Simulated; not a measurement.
# Ge2O2S2, r2SCAN: a self-consistent calculation at fixed positions

Program: an electronic-structure code (development build), plane waves with its own PAW datasets. The cell is a known structure type with other elements put in, at an estimated volume. It was generated, and needn't be a real material.

## Input

Lengths are in Å, energies in eV and positions fractional. Keys for the starting density, mixing and convergence are left out.

```yaml
crystal:
  lattice:
    - [0.0, 3.500731, 0.0]
    - [3.500731, 0.0, 0.0]
    - [1.750366, 1.750366, -7.612188]
  atoms:
    - { symbol: Ge, position: [0.5, 0.0, 0.0] }
    - { symbol: Ge, position: [0.0, 0.5, 0.0] }
    - { symbol: O, position: [0.1394, 0.1394, 0.7212] }
    - { symbol: O, position: [0.8606, 0.8606, 0.2788] }
    - { symbol: S, position: [0.3113, 0.3113, 0.3774] }
    - { symbol: S, position: [0.6887, 0.6887, 0.6226] }
kpoints:
  mp_grid: { grid: [5, 5, 3], shift: [0.0, 0.0, 0.5] }
magnetization:
  spin_polarized: false
scf:
  occupations: { method: fermi_dirac }
  lower_state_search: "off"
hamiltonian:
  pseudopotentials: { kind: paw }
  xc: r2scan
basis:
  ecutwfc: 500
```

## Result

- Free energy: -11542.1684 eV per cell, -1923.6947 eV per atom (its zero depends on the PAW datasets)
- Energy extrapolated to zero smearing: -11542.0835 eV per cell
- Valence electrons: 52
- k-points at the start of the run: 24
- Spin: not polarised

Electrons near each atom are the smooth valence density's integral over a sphere (radii in Å: Ge 1.40, O 0.95, S 1.32). The spheres may overlap, only waves up to 11 Å⁻¹ are summed, and the values aren't ionic charges.

| Atom | Electrons |
|---|---|
| Ge 1 | 12.96 |
| Ge 2 | 12.96 |
| O 3 | 5.31 |
| O 4 | 5.31 |
| S 5 | 4.73 |
| S 6 | 4.73 |

Long-wave Fourier components of the smooth valence density, as its integral over the cell times exp(-iG·r), in electrons:

| h k l | d, Å | Re | Im |
|---|---|---|---|
| 0 0 1 | 7.612 | 16.3 | 0.00 |
| 0 0 2 | 3.806 | 12.6 | 0.00 |
| 0 1 1 | 3.412 | 3.77 | 0.00 |
| 1 0 1 | 3.412 | 3.77 | 0.00 |
| 0 1 0 | 3.412 | 3.77 | 0.00 |
| 1 0 0 | 3.412 | 3.77 | 0.00 |
| 0 1 2 | 2.882 | -3.25 | 0.00 |
| 0 1 -1 | 2.882 | -3.25 | 0.00 |
| 1 0 2 | 2.882 | -3.25 | 0.00 |
| 1 0 -1 | 2.882 | -3.25 | 0.00 |
| 0 0 3 | 2.537 | 23.9 | 0.00 |
| 1 1 1 | 2.475 | -6.10 | 0.00 |
| 1 -1 0 | 2.475 | -6.11 | 0.00 |
| 1 1 0 | 2.354 | -19.6 | 0.00 |

This state isn't known to be the ground state.
